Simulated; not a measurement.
# Be8O9, r2SCAN +U: a self-consistent calculation at fixed positions

Program: an electronic-structure code (development build), plane waves with its own PAW datasets. The cell is a slab in vacuum. It was generated, and needn't be a real material.

## Input

Lengths are in Å, energies in eV and positions fractional. Keys for the starting density, mixing and convergence are left out.

```yaml
crystal:
  lattice:
    - [8.04700782, 0.0, 0.0]
    - [-4.02350391, 6.9689132, 0.0]
    - [0.0, 0.0, 12.0]
  atoms:
    - { symbol: Be, position: [0.0, 0.333333333, 0.5] }
    - { symbol: Be, position: [0.0, 0.666666667, 0.5] }
    - { symbol: Be, position: [0.333333333, 0.0, 0.5] }
    - { symbol: Be, position: [0.333333333, 0.333333333, 0.5] }
    - { symbol: Be, position: [0.333333333, 0.666666667, 0.5] }
    - { symbol: Be, position: [0.666666667, 0.0, 0.5] }
    - { symbol: Be, position: [0.666666667, 0.333333333, 0.5] }
    - { symbol: Be, position: [0.666666667, 0.666666667, 0.5] }
    - { symbol: O, position: [0.111111111, 0.222222222, 0.5] }
    - { symbol: O, position: [0.111111111, 0.555555556, 0.5] }
    - { symbol: O, position: [0.111111111, 0.888888889, 0.5] }
    - { symbol: O, position: [0.444444444, 0.222222222, 0.5] }
    - { symbol: O, position: [0.444444444, 0.555555556, 0.5] }
    - { symbol: O, position: [0.444444444, 0.888888889, 0.5] }
    - { symbol: O, position: [0.777777778, 0.222222222, 0.5] }
    - { symbol: O, position: [0.777777778, 0.555555556, 0.5] }
    - { symbol: O, position: [0.777777778, 0.888888889, 0.5] }
kpoints:
  mp_grid: { grid: [3, 3, 1], shift: [0.0, 0.0, 0.0] }
magnetization:
  spin_polarized: true
  initial_magnetization: 1.0
scf:
  occupations: { method: fermi_dirac }
hamiltonian:
  pseudopotentials: { kind: paw }
  xc: r2scan
  hubbard:
    projectors: all-electron-ortho-atomic
    sites: [{ species: O, l: p, u_eff: 8.37 }]
basis:
  ecutwfc: 500
total_charge: -1
```

## Result

- Free energy: -5870.7462 eV per cell, -345.3380 eV per atom (its zero depends on the PAW datasets)
- Energy extrapolated to zero smearing: -5870.7462 eV per cell
- Valence electrons: 71
- k-points at the start of the run: 5 (the crystal's symmetry wasn't imposed)
- Spin: collinear
- Total spin moment of the cell: about 1.0 μB

Electrons near each atom are the smooth valence density's integral over a sphere (radii in Å: Be 1.31, O 0.95). The spheres may overlap, only waves up to 11 Å⁻¹ are summed, and the values aren't ionic charges. The spin moments are the program's own, from other spheres that don't overlap.

| Atom | Electrons | Spin moment, μB |
|---|---|---|
| Be 1 | 4.56 | 0.00 |
| Be 2 | 4.63 | 0.00 |
| Be 3 | 4.66 | 0.00 |
| Be 4 | 4.56 | 0.00 |
| Be 5 | 4.62 | 0.00 |
| Be 6 | 4.66 | 0.00 |
| Be 7 | 4.64 | 0.00 |
| Be 8 | 4.63 | 0.00 |
| O 9 | 5.58 | 0.66 |
| O 10 | 6.03 | 0.01 |
| O 11 | 5.89 | 0.01 |
| O 12 | 6.03 | 0.00 |
| O 13 | 6.03 | 0.01 |
| O 14 | 6.03 | 0.00 |
| O 15 | 6.03 | 0.00 |
| O 16 | 6.03 | 0.00 |
| O 17 | 5.89 | 0.01 |

Long-wave Fourier components of the smooth valence density, as its integral over the cell times exp(-iG·r), in electrons:

| h k l | d, Å | Re | Im |
|---|---|---|---|
| 0 0 1 | 12.000 | -68.8 | 0.00 |
| 0 1 0 | 6.969 | -0.88 | 0.56 |
| 1 0 0 | 6.969 | -1.24 | 0.29 |
| 1 -1 0 | 6.969 | -1.24 | -0.29 |
| 0 1 1 | 6.026 | 0.86 | -0.52 |
| 0 1 -1 | 6.026 | 0.86 | -0.52 |
| 1 0 1 | 6.026 | 1.20 | -0.27 |
| 1 0 -1 | 6.026 | 1.20 | -0.27 |
| 1 -1 1 | 6.026 | 1.20 | 0.27 |
| 1 -1 -1 | 6.026 | 1.20 | 0.27 |
| 0 0 2 | 6.000 | 62.9 | 0.00 |
| 0 1 2 | 4.547 | -0.82 | 0.41 |
| 0 1 -2 | 4.547 | -0.82 | 0.41 |
| 1 0 2 | 4.547 | -1.09 | 0.23 |

This state isn't known to be the ground state.
